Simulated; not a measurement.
# O8Cs8Cu8, a composed functional +U: a self-consistent calculation at fixed positions

Program: an electronic-structure code (development build), plane waves with its own PAW datasets. The cell is strained, with displaced atoms. It was generated, and needn't be a real material.

## Input

Lengths are in Å, energies in eV and positions fractional. Keys for the starting density, mixing and convergence are left out.

```yaml
crystal:
  lattice:
    - [-10.511987, -0.071395, 0.033268]
    - [-0.064869, -5.175228, 9.184413]
    - [0.026282, 5.276251, 3.119915]
  atoms:
    - { symbol: O, position: [0.376402, 0.062477, 0.791438] }
    - { symbol: O, position: [0.374985, 0.561448, 0.299037] }
    - { symbol: O, position: [0.874407, 0.065696, 0.815145] }
    - { symbol: O, position: [0.877323, 0.569275, 0.3116] }
    - { symbol: O, position: [0.125281, 0.430826, 0.691562] }
    - { symbol: O, position: [0.122866, 0.945438, 0.20168] }
    - { symbol: O, position: [0.626173, 0.442841, 0.689245] }
    - { symbol: O, position: [0.61875, 0.929649, 0.216196] }
    - { symbol: Cs, position: [0.374992, 0.330858, 0.992292] }
    - { symbol: Cs, position: [0.377737, 0.833952, 0.485496] }
    - { symbol: Cs, position: [0.873157, 0.342151, 0.985424] }
    - { symbol: Cs, position: [0.877348, 0.834899, 0.499523] }
    - { symbol: Cs, position: [0.123891, 0.168853, 0.512973] }
    - { symbol: Cs, position: [0.1337, 0.659558, 0.015532] }
    - { symbol: Cs, position: [0.623102, 0.164812, 0.50667] }
    - { symbol: Cs, position: [0.630802, 0.662586, 0.026002] }
    - { symbol: Cu, position: [0.000647, 0.006402, 0.013238], spin: 1.0 }
    - { symbol: Cu, position: [0.00705, 0.505156, 0.518018], spin: 1.0 }
    - { symbol: Cu, position: [0.498752, 0.00389, 0.998861], spin: 1.0 }
    - { symbol: Cu, position: [0.500601, 0.501535, 0.49737], spin: 1.0 }
    - { symbol: Cu, position: [0.245744, 0.996521, 0.993362], spin: 1.0 }
    - { symbol: Cu, position: [0.238963, 0.506752, 0.488023], spin: 1.0 }
    - { symbol: Cu, position: [0.745548, 0.999812, 0.982398], spin: 1.0 }
    - { symbol: Cu, position: [0.741548, 0.512458, 0.509435], spin: 1.0 }
kpoints:
  mp_grid: { grid: [2, 2, 3], shift: [0.0, 0.0, 0.0] }
magnetization:
  spin_polarized: true
scf:
  occupations: { method: gaussian, width: 0.2789 }
hamiltonian:
  pseudopotentials: { kind: paw }
  xc:
    exchange: { pbe: { weight: 1.0, kappa: 0.83, mu: 0.2184 } }
    correlation: pbe
  hubbard:
    projectors: all-electron-ortho-atomic
    sites:
      - { species: Cu, l: d, u_eff: 1.89 }
      - { species: O, l: p, u_eff: 3.42 }
basis:
  ecutwfc: 420
```

## Result

- Free energy: -102893.0282 eV per cell, -4287.2095 eV per atom (its zero depends on the PAW datasets)
- Energy extrapolated to zero smearing: -102893.0282 eV per cell
- Valence electrons: 272
- k-points at the start of the run: 8
- Spin: collinear, with every site's spin moment under 0.01 μB

Electrons near each atom are the smooth valence density's integral over a sphere (radii in Å: O 0.95, Cs 1.40, Cu 1.40). The spheres may overlap, only waves up to 11 Å⁻¹ are summed, and the values aren't ionic charges.

| Atom | Electrons |
|---|---|
| O 1 | 5.60 |
| O 2 | 5.62 |
| O 3 | 5.64 |
| O 4 | 5.59 |
| O 5 | 5.66 |
| O 6 | 5.64 |
| O 7 | 5.67 |
| O 8 | 5.56 |
| Cs 9 | 6.70 |
| Cs 10 | 6.70 |
| Cs 11 | 6.69 |
| Cs 12 | 6.70 |
| Cs 13 | 6.72 |
| Cs 14 | 6.70 |
| Cs 15 | 6.71 |
| Cs 16 | 6.70 |
| Cu 17 | 19.05 |
| Cu 18 | 19.01 |
| Cu 19 | 18.77 |
| Cu 20 | 18.98 |
| Cu 21 | 18.74 |
| Cu 22 | 18.80 |
| Cu 23 | 18.73 |
| Cu 24 | 18.96 |

Long-wave Fourier components of the smooth valence density, as the integral over the cell of the density times exp(-iG·r), in electrons:

| h k l | d, Å | Re | Im |
|---|---|---|---|
| 0 1 0 | 10.539 | -0.53 | 2.14 |
| 1 0 0 | 10.511 | -0.05 | -1.08 |
| 1 1 0 | 7.489 | -1.79 | -0.24 |
| 1 -1 0 | 7.397 | 0.53 | 0.64 |
| 0 0 1 | 6.128 | -1.58 | 1.73 |
| 0 1 1 | 5.347 | 147 | -3.79 |
| 1 0 -1 | 5.314 | 3.81 | -1.40 |
| 1 0 1 | 5.274 | -3.24 | 1.71 |
| 0 2 0 | 5.270 | 147 | -7.61 |
| 2 0 0 | 5.255 | 0.35 | -7.57 |
| 0 1 -1 | 5.250 | 106 | -4.16 |
| 1 -1 -1 | 4.768 | -2.21 | 3.88 |
| 1 1 1 | 4.763 | 3.18 | -5.35 |
| 1 2 0 | 4.734 | 2.17 | -2.47 |

This state isn't known to be the ground state.
